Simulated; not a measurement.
# GaS4Ag2Ba, r2SCAN: a self-consistent calculation at fixed positions

Program: an electronic-structure code (development build), plane waves with its own PAW datasets. The cell is a crystal's, with a point defect. It was generated, and needn't be a real material.

## Input

Lengths are in Å, energies in eV and positions fractional. Keys for the starting density, mixing and convergence are left out.

```yaml
crystal:
  lattice:
    - [-3.340902, 3.277301, 3.974543]
    - [3.421327, -3.316686, 4.076585]
    - [3.252562, 3.228347, -4.008087]
  atoms:
    - { symbol: Ga, position: [0.516733, 0.51847, 0.011685] }
    - { symbol: S, position: [0.7645, 0.270611, 0.503008] }
    - { symbol: Ag, position: [0.240301, 0.739631, 0.443901] }
    - { symbol: S, position: [0.538542, 0.524779, 0.386363] }
    - { symbol: Ag, position: [0.481687, 0.851296, 0.011532] }
    - { symbol: S, position: [0.162232, 0.174097, 0.625365] }
    - { symbol: S, position: [0.858256, 0.461468, 0.979639] }
    - { symbol: Ba, position: [0.973885, 0.984476, 0.973501] }
kpoints:
  mp_grid: { grid: [4, 4, 4], shift: [0.0, 0.5, 0.0] }
magnetization:
  spin_polarized: false
scf:
  occupations: { method: fermi_dirac }
  lower_state_search: "off"
hamiltonian:
  pseudopotentials: { kind: paw }
  xc: r2scan
total_charge: 1
basis:
  ecutwfc: 500
```

## Result

- Free energy: -28597.5715 eV per cell, -3574.6964 eV per atom (its zero depends on the PAW datasets)
- Energy extrapolated to zero smearing: -28597.5371 eV per cell
- Valence electrons: 84
- k-points at the start of the run: 32
- Spin: not polarised

Electrons near each atom are the smooth valence density's integral over a sphere (radii in Å: Ga 1.40, S 1.32, Ag 1.40, Ba 1.40). The spheres may overlap, only waves up to 11 Å⁻¹ are summed, and the values aren't ionic charges.

| Atom | Electrons |
|---|---|
| Ga 1 | 12.78 |
| S 2 | 5.11 |
| Ag 3 | 18.07 |
| S 4 | 5.39 |
| Ag 5 | 18.27 |
| S 6 | 5.31 |
| S 7 | 5.40 |
| Ba 8 | 7.33 |

Long-wave Fourier components of the smooth valence density, as its integral over the cell times exp(-iG·r), in electrons:

| h k l | d, Å | Re | Im |
|---|---|---|---|
| 0 1 0 | 5.188 | -3.38 | 22.5 |
| 1 0 -1 | 5.087 | -14.8 | 8.95 |
| 0 1 -1 | 5.083 | -5.97 | -0.01 |
| 1 0 0 | 5.035 | -18.6 | -10.7 |
| 1 -1 0 | 4.720 | -8.63 | 9.47 |
| 0 0 1 | 4.596 | 11.4 | -5.51 |
| 1 1 -1 | 4.025 | -13.8 | -6.51 |
| 1 -1 -1 | 3.336 | 12.5 | 3.42 |
| 1 -1 1 | 3.252 | 13.5 | 13.5 |
| 0 2 -1 | 3.095 | 23.6 | 13.2 |
| 1 1 0 | 3.038 | 20.8 | -16.8 |
| 2 0 -1 | 3.031 | 37.5 | 7.44 |
| 1 1 -2 | 3.017 | 20.7 | -26.1 |
| 1 -2 0 | 2.833 | -1.41 | 23.3 |

This state isn't known to be the ground state.
